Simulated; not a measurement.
# Cl8Pd2Rb4, a composed functional: a self-consistent calculation at fixed positions

Program: an electronic-structure code (development build), plane waves with its own PAW datasets. The cell is a known structure type with other elements put in, at an estimated volume. It was generated, and needn't be a real material.

## Input

Lengths are in Å, energies in eV and positions fractional. Keys for the starting density, mixing and convergence are left out.

```yaml
crystal:
  lattice:
    - [0.0, 7.24396552, 0.0]
    - [7.81768574, -3.62198276, 0.0]
    - [0.0, 0.0, -7.23390097]
  atoms:
    - { symbol: Cl, position: [0.1496, 0.2992, 0.0] }
    - { symbol: Cl, position: [0.3504, 0.7008, 0.5] }
    - { symbol: Cl, position: [0.8504, 0.7008, 0.0] }
    - { symbol: Cl, position: [0.6496, 0.2992, 0.5] }
    - { symbol: Cl, position: [0.234, 0.0, 0.768] }
    - { symbol: Cl, position: [0.266, 0.0, 0.268] }
    - { symbol: Cl, position: [0.766, 0.0, 0.232] }
    - { symbol: Cl, position: [0.734, 0.0, 0.732] }
    - { symbol: Pd, position: [0.0, 0.0, 0.0] }
    - { symbol: Pd, position: [0.5, 0.0, 0.5] }
    - { symbol: Rb, position: [0.3584, 0.7168, 0.0] }
    - { symbol: Rb, position: [0.1416, 0.2832, 0.5] }
    - { symbol: Rb, position: [0.6416, 0.2832, 0.0] }
    - { symbol: Rb, position: [0.8584, 0.7168, 0.5] }
kpoints:
  mp_grid: { grid: [3, 3, 3], shift: [0.0, 0.5, 0.0] }
magnetization:
  spin_polarized: false
scf:
  occupations: { method: fermi_dirac }
  lower_state_search: "off"
hamiltonian:
  pseudopotentials: { kind: paw }
  xc: { exchange: rpw86, correlation: pbe }
basis:
  ecutwfc: 420
```

## Result

- Free energy: -36030.6814 eV per cell, -2573.6201 eV per atom (its zero depends on the PAW datasets)
- Energy extrapolated to zero smearing: -36030.6743 eV per cell
- Valence electrons: 128
- k-points at the start of the run: 8
- Spin: not polarised

Electrons near each atom are the smooth valence density's integral over a sphere (radii in Å: Cl 1.28, Pd 1.40, Rb 1.40). The spheres may overlap, only waves up to 11 Å⁻¹ are summed, and the values aren't ionic charges.

| Atom | Electrons |
|---|---|
| Cl 1 | 6.24 |
| Cl 2 | 6.24 |
| Cl 3 | 6.24 |
| Cl 4 | 6.24 |
| Cl 5 | 6.24 |
| Cl 6 | 6.24 |
| Cl 7 | 6.24 |
| Cl 8 | 6.24 |
| Pd 9 | 17.29 |
| Pd 10 | 17.29 |
| Rb 11 | 7.43 |
| Rb 12 | 7.43 |
| Rb 13 | 7.43 |
| Rb 14 | 7.43 |

Long-wave Fourier components of the smooth valence density, as its integral over the cell times exp(-iG·r), in electrons:

| h k l | d, Å | Re | Im |
|---|---|---|---|
| 0 1 0 | 7.818 | 44.8 | 0.00 |
| 1 0 1 | 4.865 | 26.9 | 0.00 |
| 1 0 -1 | 4.865 | 26.9 | 0.00 |
| 1 -1 1 | 4.865 | 26.9 | 0.00 |
| 1 -1 -1 | 4.865 | 26.9 | 0.00 |
| 0 2 0 | 3.909 | 10.5 | 0.00 |
| 1 1 1 | 3.652 | 27.8 | 0.00 |
| 1 1 -1 | 3.652 | 27.8 | 0.00 |
| 1 -2 1 | 3.652 | 27.8 | 0.00 |
| 1 -2 -1 | 3.652 | 27.8 | 0.00 |
| 2 -1 0 | 3.622 | 47.0 | 0.00 |
| 0 0 2 | 3.617 | 47.0 | 0.00 |
| 2 0 0 | 3.286 | 0.33 | 0.00 |
| 2 -2 0 | 3.286 | 0.33 | 0.00 |

This state isn't known to be the ground state.
